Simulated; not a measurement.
# Ca2I3, r2SCAN: a self-consistent calculation at fixed positions

Program: an electronic-structure code (development build), plane waves with its own PAW datasets. The cell is a crystal's, with a point defect. It was generated, and needn't be a real material.

## Input

Lengths are in Å, energies in eV and positions fractional. Keys for the starting density, mixing and convergence are left out.

```yaml
crystal:
  lattice:
    - [6.740558, 3.769542, 0.137355]
    - [-2.26033, 3.792886, -0.044376]
    - [0.141166, 0.001895, 6.831664]
  atoms:
    - { symbol: Ca, position: [0.006737, 0.022831, 0.003912] }
    - { symbol: Ca, position: [0.498942, 0.483054, 0.018436] }
    - { symbol: I, position: [0.676205, 0.970273, 0.244171] }
    - { symbol: I, position: [0.346452, 0.008621, 0.74771] }
    - { symbol: I, position: [0.833701, 0.501677, 0.748788] }
kpoints:
  mp_grid: { grid: [3, 4, 3], shift: [0.0, 0.0, 0.0] }
magnetization:
  spin_polarized: false
scf:
  occupations: { method: fermi_dirac }
  lower_state_search: "off"
hamiltonian:
  pseudopotentials: { kind: paw }
  xc: r2scan
basis:
  ecutwfc: 500
```

## Result

- Free energy: -26234.5943 eV per cell, -5246.9189 eV per atom (its zero depends on the PAW datasets)
- Energy extrapolated to zero smearing: -26234.5492 eV per cell
- Valence electrons: 71
- k-points at the start of the run: 19
- Spin: not polarised

Electrons near each atom are the smooth valence density's integral over a sphere (radii in Å: Ca 1.40, I 1.40). The spheres may overlap, only waves up to 11 Å⁻¹ are summed, and the values aren't ionic charges.

| Atom | Electrons |
|---|---|
| Ca 1 | 8.34 |
| Ca 2 | 8.37 |
| I 3 | 15.19 |
| I 4 | 15.15 |
| I 5 | 15.15 |

Long-wave Fourier components of the smooth valence density, as its integral over the cell times exp(-iG·r), in electrons:

| h k l | d, Å | Re | Im |
|---|---|---|---|
| 1 0 0 | 7.716 | -7.99 | 14.1 |
| 0 0 1 | 6.827 | 17.1 | 14.0 |
| 1 0 1 | 5.205 | 11.7 | 6.20 |
| 1 0 -1 | 5.026 | -11.9 | -5.74 |
| 0 1 0 | 4.413 | 12.8 | 0.09 |
| 1 -1 0 | 3.876 | -2.64 | -9.27 |
| 2 0 0 | 3.858 | -4.56 | 11.7 |
| 1 1 0 | 3.787 | -8.01 | -10.7 |
| 0 1 -1 | 3.739 | -2.29 | 9.63 |
| 0 1 1 | 3.674 | 3.03 | -12.5 |
| 1 -1 1 | 3.422 | 42.3 | -8.57 |
| 0 0 2 | 3.414 | -21.4 | -2.91 |
| 2 0 1 | 3.411 | -17.3 | -4.52 |
| 1 -1 -1 | 3.321 | -17.6 | 9.54 |

This state isn't known to be the ground state.
